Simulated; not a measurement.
# Ta2As2, HSE06: a self-consistent calculation at fixed positions

Program: an electronic-structure code (development build), plane waves with its own PAW datasets. The cell is a known structure type with other elements put in, then strained and with its atoms displaced. It was generated, and needn't be a real material.

## Input

Lengths are in Å, energies in eV and positions fractional. Keys for the starting density, mixing and convergence are left out.

```yaml
crystal:
  lattice:
    - [0.009326, 3.379712, -0.003736]
    - [3.461176, 0.009326, -0.017048]
    - [1.764407, 1.700909, -5.756906]
  atoms:
    - { symbol: Ta, position: [0.961001, 0.977824, 0.017684] }
    - { symbol: Ta, position: [0.687311, 0.307802, 0.515854] }
    - { symbol: As, position: [0.517369, 0.555497, 0.958129] }
    - { symbol: As, position: [0.307741, 0.830273, 0.486861] }
kpoints:
  mp_grid: { grid: [4, 4, 2], shift: [0, 0, 0] }
magnetization:
  spin_polarized: false
scf:
  occupations: { method: fermi_dirac }
hamiltonian:
  pseudopotentials: { kind: paw }
  xc: hse06
basis:
  ecutwfc: 420
```

## Result

The hybrid ran on the mesh above. Its free energy and density were then corrected to a 6×5×3 mesh, by adding the change that a PBE run showed between the two meshes.

- Free energy: -29577.8658 eV per cell, -7394.4664 eV per atom (its zero depends on the PAW datasets)
- Valence electrons: 56
- k-points at the start of the run: 20
- Spin: not polarised

Electrons near each atom are the smooth valence density's integral over a sphere (radii in Å: Ta 1.40, As 1.40). The spheres may overlap, only waves up to 11 Å⁻¹ are summed, and the values aren't ionic charges.

| Atom | Electrons |
|---|---|
| Ta 1 | 11.48 |
| Ta 2 | 11.70 |
| As 3 | 14.78 |
| As 4 | 15.00 |

Long-wave Fourier components of the smooth valence density, as its integral over the cell times exp(-iG·r), in electrons:

| h k l | d, Å | Re | Im |
|---|---|---|---|
| 0 0 1 | 5.746 | -0.42 | 2.21 |
| 0 1 1 | 3.323 | -4.42 | -1.96 |
| 0 1 0 | 3.305 | -0.28 | 7.19 |
| 1 0 1 | 3.244 | 1.78 | 2.69 |
| 1 0 0 | 3.240 | -10.1 | -0.38 |
| 0 0 2 | 2.873 | 30.3 | 3.93 |
| 0 1 2 | 2.581 | -3.40 | 2.05 |
| 0 1 -1 | 2.555 | -5.86 | 4.08 |
| 1 0 2 | 2.537 | -5.85 | -7.06 |
| 1 0 -1 | 2.532 | 2.94 | 8.49 |
| 1 1 1 | 2.425 | 2.13 | 6.03 |
| 1 -1 0 | 2.412 | 1.11 | -1.97 |
| 1 1 2 | 2.241 | 22.4 | -4.64 |
| 1 -1 -1 | 2.228 | 22.7 | 4.35 |

This state isn't known to be the ground state.
